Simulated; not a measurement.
# Ga6Hf4, r2SCAN: a self-consistent calculation at fixed positions

Program: an electronic-structure code (development build), plane waves with its own PAW datasets. The cell is strained, with displaced atoms. It was generated, and needn't be a real material.

## Input

Lengths are in Å, energies in eV and positions fractional. Keys for the starting density, mixing and convergence are left out.

```yaml
crystal:
  lattice:
    - [-4.893899, -0.095862, 2.858257]
    - [4.872296, -0.009872, 2.821138]
    - [0.051528, 6.939163, 2.708013]
  atoms:
    - { symbol: Ga, position: [0.611978, 0.611668, 0.002066] }
    - { symbol: Ga, position: [0.378641, 0.887366, 0.49186] }
    - { symbol: Hf, position: [0.769236, 0.12453, 0.109087] }
    - { symbol: Hf, position: [0.232138, 0.880983, 0.878864] }
    - { symbol: Hf, position: [0.88626, 0.012748, 0.607807] }
    - { symbol: Hf, position: [0.628562, 0.489086, 0.393052] }
    - { symbol: Ga, position: [0.1871, 0.561441, 0.241885] }
    - { symbol: Ga, position: [0.804023, 0.450791, 0.735416] }
    - { symbol: Ga, position: [0.285432, 0.424747, 0.751232] }
    - { symbol: Ga, position: [0.163245, 0.024231, 0.272358] }
kpoints:
  mp_grid: { grid: [4, 4, 3], shift: [0.0, 0.5, 0.5] }
magnetization:
  spin_polarized: false
scf:
  occupations: { method: fermi_dirac }
  lower_state_search: "off"
hamiltonian:
  pseudopotentials: { kind: paw }
  xc: r2scan
basis:
  ecutwfc: 500
```

## Result

- Free energy: -85678.2353 eV per cell, -8567.8235 eV per atom (its zero depends on the PAW datasets)
- Energy extrapolated to zero smearing: -85678.1633 eV per cell
- Valence electrons: 182
- k-points at the start of the run: 24
- Spin: not polarised

Electrons near each atom are the smooth valence density's integral over a sphere (radii in Å: Ga 1.40, Hf 1.40). The spheres may overlap, only waves up to 11 Å⁻¹ are summed, and the values aren't ionic charges.

| Atom | Electrons |
|---|---|
| Ga 1 | 12.10 |
| Ga 2 | 12.21 |
| Hf 3 | 23.75 |
| Hf 4 | 23.77 |
| Hf 5 | 23.83 |
| Hf 6 | 23.80 |
| Ga 7 | 12.15 |
| Ga 8 | 12.16 |
| Ga 9 | 12.15 |
| Ga 10 | 12.24 |

Long-wave Fourier components of the smooth valence density, as its integral over the cell times exp(-iG·r), in electrons:

| h k l | d, Å | Re | Im |
|---|---|---|---|
| 0 0 1 | 6.988 | -3.59 | 0.77 |
| 1 -1 0 | 4.882 | 2.66 | -3.15 |
| 1 0 0 | 4.704 | 1.28 | 9.40 |
| 0 1 0 | 4.652 | 11.5 | 4.61 |
| 0 1 1 | 4.584 | -2.80 | 8.97 |
| 1 0 1 | 4.584 | 11.1 | 3.65 |
| 1 -1 -1 | 4.035 | -22.0 | 2.46 |
| 1 -1 1 | 3.970 | -17.2 | 6.28 |
| 0 0 2 | 3.494 | -6.14 | 1.15 |
| 1 0 -1 | 3.455 | -7.15 | -16.4 |
| 0 1 -1 | 3.414 | 11.5 | -3.94 |
| 0 1 2 | 3.335 | -5.39 | -14.3 |
| 1 0 2 | 3.316 | 16.0 | -1.13 |
| 1 -1 -2 | 2.865 | -49.0 | 0.29 |

This state isn't known to be the ground state.
